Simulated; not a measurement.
# Pb4Cr2, PBE: a self-consistent calculation at fixed positions

Program: an electronic-structure code (development build), plane waves with its own PAW datasets. The cell is a known structure type with other elements put in, at an estimated volume. It was generated, and needn't be a real material.

## Input

Lengths are in Å, energies in eV and positions fractional. Keys for the starting density, mixing and convergence are left out.

```yaml
crystal:
  lattice:
    - [4.308572, 0.0, 0.0]
    - [2.154286, -7.793307, 0.0]
    - [0.0, 0.0, -4.213878]
  atoms:
    - { symbol: Pb, position: [0.43, 0.14, 0.75] }
    - { symbol: Pb, position: [0.57, 0.86, 0.25] }
    - { symbol: Cr, position: [0.1, 0.8, 0.75] }
    - { symbol: Cr, position: [0.9, 0.2, 0.25] }
    - { symbol: Pb, position: [0.75, 0.5, 0.75] }
    - { symbol: Pb, position: [0.25, 0.5, 0.25] }
kpoints:
  mp_grid: { grid: [4, 3, 4], shift: [0.0, 0.5, 0.5] }
magnetization:
  spin_polarized: false
scf:
  occupations: { method: fermi_dirac }
  lower_state_search: "off"
hamiltonian:
  pseudopotentials: { kind: paw }
  xc: pbe
basis:
  ecutwfc: 420
```

## Result

- Free energy: -54374.8945 eV per cell, -9062.4824 eV per atom (its zero depends on the PAW datasets)
- Energy extrapolated to zero smearing: -54374.6634 eV per cell
- Valence electrons: 84
- k-points at the start of the run: 14
- Spin: not polarised

Electrons near each atom are the smooth valence density's integral over a sphere (radii in Å: Pb 1.40, Cr 1.40). The spheres may overlap, only waves up to 11 Å⁻¹ are summed, and the values aren't ionic charges.

| Atom | Electrons |
|---|---|
| Pb 1 | 12.08 |
| Pb 2 | 12.08 |
| Cr 3 | 12.89 |
| Cr 4 | 12.89 |
| Pb 5 | 12.14 |
| Pb 6 | 12.14 |

Long-wave Fourier components of the smooth valence density, as its integral over the cell times exp(-iG·r), in electrons:

| h k l | d, Å | Re | Im |
|---|---|---|---|
| 0 1 0 | 7.793 | -1.02 | 0.00 |
| 1 0 0 | 4.153 | 0.29 | 0.00 |
| 1 1 0 | 4.153 | 0.29 | 0.00 |
| 0 2 0 | 3.897 | -2.32 | 0.00 |
| 0 1 1 | 3.707 | -6.17 | 0.00 |
| 0 1 -1 | 3.707 | 6.17 | 0.00 |
| 1 2 0 | 3.317 | -10.3 | 0.00 |
| 1 -1 0 | 3.317 | -10.3 | 0.00 |
| 1 0 1 | 2.958 | 2.37 | 0.00 |
| 1 0 -1 | 2.958 | -2.37 | 0.00 |
| 1 1 1 | 2.958 | -2.37 | 0.00 |
| 1 1 -1 | 2.958 | 2.37 | 0.00 |
| 0 2 1 | 2.861 | 3.43 | 0.00 |
| 0 2 -1 | 2.861 | -3.43 | 0.00 |

This state isn't known to be the ground state.
